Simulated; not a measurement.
# C2Rb2PdB, r2SCAN with spin-orbit coupling: a self-consistent calculation at fixed positions

Program: an electronic-structure code (development build), plane waves with its own PAW datasets. The cell is a crystal's, with a point defect. It was generated, and needn't be a real material.

## Input

Lengths are in Å, energies in eV and positions fractional. Keys for the starting density, mixing and convergence are left out.

```yaml
crystal:
  lattice:
    - [2.668695, 4.677428, -0.009686]
    - [-2.675137, 4.681148, 0.000503]
    - [-0.010058, -0.005233, 5.409796]
  atoms:
    - { symbol: C, position: [0.000418, 0.99101, 0.390557] }
    - { symbol: C, position: [0.984674, 0.016071, 0.6125] }
    - { symbol: Rb, position: [0.3382, 0.326428, 0.279717] }
    - { symbol: Rb, position: [0.66057, 0.668297, 0.71511] }
    - { symbol: Pd, position: [0.001504, 0.989993, 0.994457], spin: 1, spin_axis: [-0.00186, -0.00097, 1.0] }
    - { symbol: B, position: [0.250057, 0.218867, 0.78109] }
kpoints:
  mp_grid: { grid: [4, 4, 4], shift: [0.0, 0.5, 0.5] }
magnetization:
  noncollinear: true
  spin_orbit: true
scf:
  occupations: { method: fermi_dirac }
hamiltonian:
  pseudopotentials: { kind: paw_fr }
  xc: r2scan
total_charge: -2
basis:
  ecutwfc: 500
```

## Result

- Free energy: -14166.9869 eV per cell, -2361.1645 eV per atom (its zero depends on the PAW datasets)
- Energy extrapolated to zero smearing: -14166.9561 eV per cell
- Valence electrons: 49
- k-points at the start of the run: 64
- Spin: spinor wavefunctions
- Total spin moment of the cell: about (0.0, 0.0, 1.1) μB

Electrons near each atom are the smooth valence density's integral over a sphere (radii in Å: C 1.06, Rb 1.40, Pd 1.40, B 1.15). The spheres may overlap, only waves up to 11 Å⁻¹ are summed, and the values aren't ionic charges. The spin moments are the program's own, under a smooth weight round each atom that overlaps its neighbours', so an atom can show some of a neighbour's spin and they needn't add up to the total.

| Atom | Electrons | Spin moment (x, y, z), μB |
|---|---|---|
| C 1 | 4.43 | 0.00, 0.00, 0.03 |
| C 2 | 4.45 | 0.00, 0.00, 0.00 |
| Rb 3 | 7.62 | 0.00, 0.00, 0.04 |
| Rb 4 | 7.63 | 0.00, 0.00, 0.06 |
| Pd 5 | 17.53 | 0.00, 0.00, 0.07 |
| B 6 | 2.44 | 0.00, 0.00, 0.68 |

Long-wave Fourier components of the smooth valence density, as its integral over the cell times exp(-iG·r), in electrons:

| h k l | d, Å | Re | Im |
|---|---|---|---|
| 0 0 1 | 5.410 | 8.27 | 3.03 |
| 1 1 0 | 4.679 | 12.9 | 0.55 |
| 0 1 0 | 4.643 | 16.0 | -1.59 |
| 1 0 0 | 4.638 | 14.9 | -2.19 |
| 1 1 -1 | 3.542 | 0.61 | 1.75 |
| 1 1 1 | 3.536 | 18.3 | -0.47 |
| 1 0 -1 | 3.528 | 16.6 | -1.14 |
| 0 1 1 | 3.527 | 3.26 | 1.09 |
| 0 1 -1 | 3.519 | 16.5 | -0.09 |
| 1 0 1 | 3.514 | 3.21 | -0.38 |
| 0 0 2 | 2.705 | 3.88 | 0.84 |
| 1 2 0 | 2.696 | 21.5 | 2.61 |
| 2 1 0 | 2.692 | 21.7 | 2.11 |
| 1 -1 0 | 2.672 | 22.5 | -0.78 |

This state isn't known to be the ground state.
